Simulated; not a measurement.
# Mn4Ta, PBE: a self-consistent calculation at fixed positions

Program: an electronic-structure code (development build), plane waves with its own PAW datasets. The cell is a known structure type with other elements put in, at an estimated volume. It was generated, and needn't be a real material.

## Input

Lengths are in Å, energies in eV and positions fractional. Keys for the starting density, mixing and convergence are left out.

```yaml
crystal:
  lattice:
    - [0.0, 3.818014, 0.0]
    - [3.818014, 0.0, 0.0]
    - [1.909007, 1.909007, -5.058439]
  atoms:
    - { symbol: Mn, position: [0.381, 0.381, 0.238] }
    - { symbol: Mn, position: [0.619, 0.619, 0.762] }
    - { symbol: Ta, position: [0.0, 0.0, 0.0] }
    - { symbol: Mn, position: [0.75, 0.25, 0.5] }
    - { symbol: Mn, position: [0.25, 0.75, 0.5] }
kpoints:
  mp_grid: { grid: [5, 5, 4], shift: [0.0, 0.0, 0.0] }
magnetization:
  spin_polarized: true
  magnetic_field: 21.32
scf:
  occupations: { method: fermi_dirac }
hamiltonian:
  pseudopotentials: { kind: paw }
  xc: pbe
basis:
  ecutwfc: 420
```

## Result

- Free energy: -25526.2680 eV per cell, -5105.2536 eV per atom (its zero depends on the PAW datasets)
- Energy extrapolated to zero smearing: -25526.1677 eV per cell
- Valence electrons: 73
- k-points at the start of the run: 33
- Spin: collinear
- Total spin moment of the cell: about 0.8 μB

Electrons near each atom are the smooth valence density's integral over a sphere (radii in Å: Mn 1.40, Ta 1.40). The spheres may overlap, only waves up to 11 Å⁻¹ are summed, and the values aren't ionic charges. The spin moments are the program's own, from other spheres that don't overlap.

| Atom | Electrons | Spin moment, μB |
|---|---|---|
| Mn 1 | 15.00 | -1.01 |
| Mn 2 | 15.00 | -1.01 |
| Ta 3 | 10.79 | 0.00 |
| Mn 4 | 14.91 | 1.39 |
| Mn 5 | 14.91 | 1.39 |

Long-wave Fourier components of the smooth valence density, as its integral over the cell times exp(-iG·r), in electrons:

| h k l | d, Å | Re | Im |
|---|---|---|---|
| 0 0 1 | 5.058 | -14.1 | 0.00 |
| 0 1 0 | 3.572 | -9.06 | 0.00 |
| 1 0 0 | 3.572 | -9.06 | 0.00 |
| 0 1 1 | 3.572 | -9.06 | 0.00 |
| 1 0 1 | 3.572 | -9.06 | 0.00 |
| 1 1 1 | 2.700 | 5.59 | 0.00 |
| 1 -1 0 | 2.700 | 5.59 | 0.00 |
| 0 0 2 | 2.529 | 5.38 | 0.00 |
| 0 1 2 | 2.527 | 16.6 | 0.00 |
| 0 1 -1 | 2.527 | 16.6 | 0.00 |
| 1 0 2 | 2.527 | 16.6 | 0.00 |
| 1 0 -1 | 2.527 | 16.6 | 0.00 |
| 1 1 0 | 2.382 | 23.5 | 0.00 |
| 1 1 2 | 2.382 | 23.5 | 0.00 |

This state isn't known to be the ground state.
